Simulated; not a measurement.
# Ti2Nd2Co4, PBE: a self-consistent calculation at fixed positions

Program: an electronic-structure code (development build), plane waves with its own PAW datasets. The cell is disordered. It was generated, and needn't be a real material.

## Input

Lengths are in Å, energies in eV and positions fractional. Keys for the starting density, mixing and convergence are left out.

```yaml
crystal:
  lattice:
    - [5.229159, 0.840783, 1.023424]
    - [0.084701, 5.803399, 0.452275]
    - [0.596079, 1.106773, 4.579135]
  atoms:
    - { symbol: Ti, position: [0.920409, 0.998051, 0.893556] }
    - { symbol: Ti, position: [0.06266, 0.948195, 0.358889] }
    - { symbol: Nd, position: [0.883091, 0.505372, 0.784166] }
    - { symbol: Nd, position: [0.282637, 0.558487, 0.093349] }
    - { symbol: Co, position: [0.585349, 0.912459, 0.720155] }
    - { symbol: Co, position: [0.292163, 0.201428, 0.859416] }
    - { symbol: Co, position: [0.663736, 0.324713, 0.483843] }
    - { symbol: Co, position: [0.501753, 0.030868, 0.270651] }
kpoints:
  mp_grid: { grid: [4, 3, 4], shift: [0.0, 0.0, 0.0] }
magnetization:
  spin_polarized: false
scf:
  occupations: { method: fermi_dirac }
  lower_state_search: "off"
hamiltonian:
  pseudopotentials: { kind: paw }
  xc: pbe
basis:
  ecutwfc: 420
```

## Result

- Free energy: -40160.0798 eV per cell, -5020.0100 eV per atom (its zero depends on the PAW datasets)
- Energy extrapolated to zero smearing: -40159.5826 eV per cell
- Valence electrons: 120
- k-points at the start of the run: 26
- Spin: not polarised

Electrons near each atom are the smooth valence density's integral over a sphere (radii in Å: Ti 1.40, Nd 1.40, Co 1.39). The spheres may overlap, only waves up to 11 Å⁻¹ are summed, and the values aren't ionic charges.

| Atom | Electrons |
|---|---|
| Ti 1 | 11.31 |
| Ti 2 | 11.30 |
| Nd 3 | 11.99 |
| Nd 4 | 11.83 |
| Co 5 | 17.23 |
| Co 6 | 17.23 |
| Co 7 | 16.71 |
| Co 8 | 16.83 |

Long-wave Fourier components of the smooth valence density, as its integral over the cell times exp(-iG·r), in electrons:

| h k l | d, Å | Re | Im |
|---|---|---|---|
| 0 1 0 | 5.515 | 24.7 | -15.7 |
| 1 0 0 | 5.051 | -16.6 | 4.05 |
| 0 0 1 | 4.303 | 1.39 | 12.2 |
| 0 1 1 | 3.939 | 0.76 | 0.87 |
| 1 0 1 | 3.915 | -0.97 | -16.8 |
| 1 1 0 | 3.900 | -13.6 | 8.45 |
| 1 1 1 | 3.798 | -5.77 | -16.5 |
| 1 -1 0 | 3.571 | -8.91 | -8.56 |
| 0 1 -1 | 3.024 | -2.77 | 5.33 |
| 1 0 -1 | 2.873 | 15.9 | -23.1 |
| 1 -1 1 | 2.807 | 8.25 | 24.8 |
| 0 2 0 | 2.757 | 21.8 | 9.00 |
| 1 -1 -1 | 2.693 | 22.1 | 2.40 |
| 1 2 1 | 2.681 | -1.98 | 21.7 |

This state isn't known to be the ground state.
